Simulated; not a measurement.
# Cu4O8H8, PBE: a self-consistent calculation at fixed positions

Program: an electronic-structure code (development build), plane waves with its own PAW datasets. The cell is a slab in vacuum. It was generated, and needn't be a real material.

## Input

Lengths are in Å, energies in eV and positions fractional. Keys for the starting density, mixing and convergence are left out.

```yaml
crystal:
  lattice:
    - [6.077872, 0.0, 0.0]
    - [0.624757, 5.511183, 0.0]
    - [0.0, 0.0, 19.57027988]
  atoms:
    - { symbol: Cu, position: [0.287545, 0.648934, 0.38272292] }
    - { symbol: Cu, position: [0.519127, 0.746332, 0.51111614] }
    - { symbol: Cu, position: [0.803695, 0.364195, 0.40774638] }
    - { symbol: Cu, position: [0.031632, 0.50115, 0.53022564] }
    - { symbol: O, position: [0.375013, 0.921657, 0.43585676] }
    - { symbol: O, position: [0.592394, 0.064707, 0.55971673] }
    - { symbol: O, position: [0.9695, 0.200998, 0.48825125] }
    - { symbol: O, position: [0.19068, 0.328281, 0.61727708] }
    - { symbol: O, position: [0.372899, 0.497233, 0.47252617] }
    - { symbol: O, position: [0.62316, 0.611048, 0.60210586] }
    - { symbol: O, position: [0.855225, 0.658691, 0.46046461] }
    - { symbol: O, position: [0.09055, 0.79934, 0.58332185] }
    - { symbol: H, position: [0.46739, 0.026019, 0.40952696] }
    - { symbol: H, position: [0.716179, 0.13914, 0.53762969] }
    - { symbol: H, position: [0.083336, 0.093021, 0.46864477] }
    - { symbol: H, position: [0.336327, 0.237972, 0.59939605] }
    - { symbol: H, position: [0.402094, 0.322169, 0.48914898] }
    - { symbol: H, position: [0.645443, 0.413527, 0.61197472] }
    - { symbol: H, position: [0.847057, 0.858715, 0.44918004] }
    - { symbol: H, position: [0.070542, 0.020949, 0.56751015] }
kpoints:
  mp_grid: { grid: [3, 3, 1], shift: [0.0, 0.5, 0.0] }
magnetization:
  spin_polarized: false
scf:
  occupations: { method: fermi_dirac }
hamiltonian:
  pseudopotentials: { kind: paw }
  xc: pbe
basis:
  ecutwfc: 420
efield:
  axis: 3
  dipole_correction: true
  amplitude: 0.273
```

## Result

- Free energy: -31152.1050 eV per cell, -1557.6052 eV per atom (its zero depends on the PAW datasets)
- Energy extrapolated to zero smearing: -31151.9355 eV per cell
- Valence electrons: 132
- k-points at the start of the run: 5
- Spin: not polarised

Electrons near each atom are the smooth valence density's integral over a sphere (radii in Å: Cu 1.40, O 0.95, H 0.66). The spheres may overlap, only waves up to 11 Å⁻¹ are summed, and the values aren't ionic charges.

| Atom | Electrons |
|---|---|
| Cu 1 | 18.38 |
| Cu 2 | 18.90 |
| Cu 3 | 18.33 |
| Cu 4 | 18.80 |
| O 5 | 5.80 |
| O 6 | 5.68 |
| O 7 | 5.85 |
| O 8 | 5.55 |
| O 9 | 5.78 |
| O 10 | 5.51 |
| O 11 | 5.70 |
| O 12 | 5.41 |
| H 13 | 0.99 |
| H 14 | 1.00 |
| H 15 | 1.11 |
| H 16 | 0.91 |
| H 17 | 0.92 |
| H 18 | 0.76 |
| H 19 | 0.73 |
| H 20 | 0.57 |

Long-wave Fourier components of the smooth valence density, as its integral over the cell times exp(-iG·r), in electrons:

| h k l | d, Å | Re | Im |
|---|---|---|---|
| 0 0 1 | 19.570 | -117 | -9.76 |
| 0 0 2 | 9.785 | 79.0 | 14.1 |
| 0 0 3 | 6.523 | -34.3 | -10.5 |
| 1 0 0 | 6.039 | -0.02 | -5.65 |
| 1 0 1 | 5.771 | -1.68 | 4.92 |
| 1 0 -1 | 5.771 | 1.17 | 0.73 |
| 0 1 0 | 5.511 | -39.0 | 19.5 |
| 0 1 1 | 5.305 | 36.2 | -10.4 |
| 0 1 -1 | 5.305 | 30.5 | -25.1 |
| 1 0 2 | 5.139 | 1.60 | 0.23 |
| 1 0 -2 | 5.139 | -0.10 | 6.80 |
| 0 0 4 | 4.893 | 0.14 | 0.53 |
| 0 1 2 | 4.802 | -21.7 | 2.60 |
| 0 1 -2 | 4.802 | -16.9 | 24.4 |

This state isn't known to be the ground state.
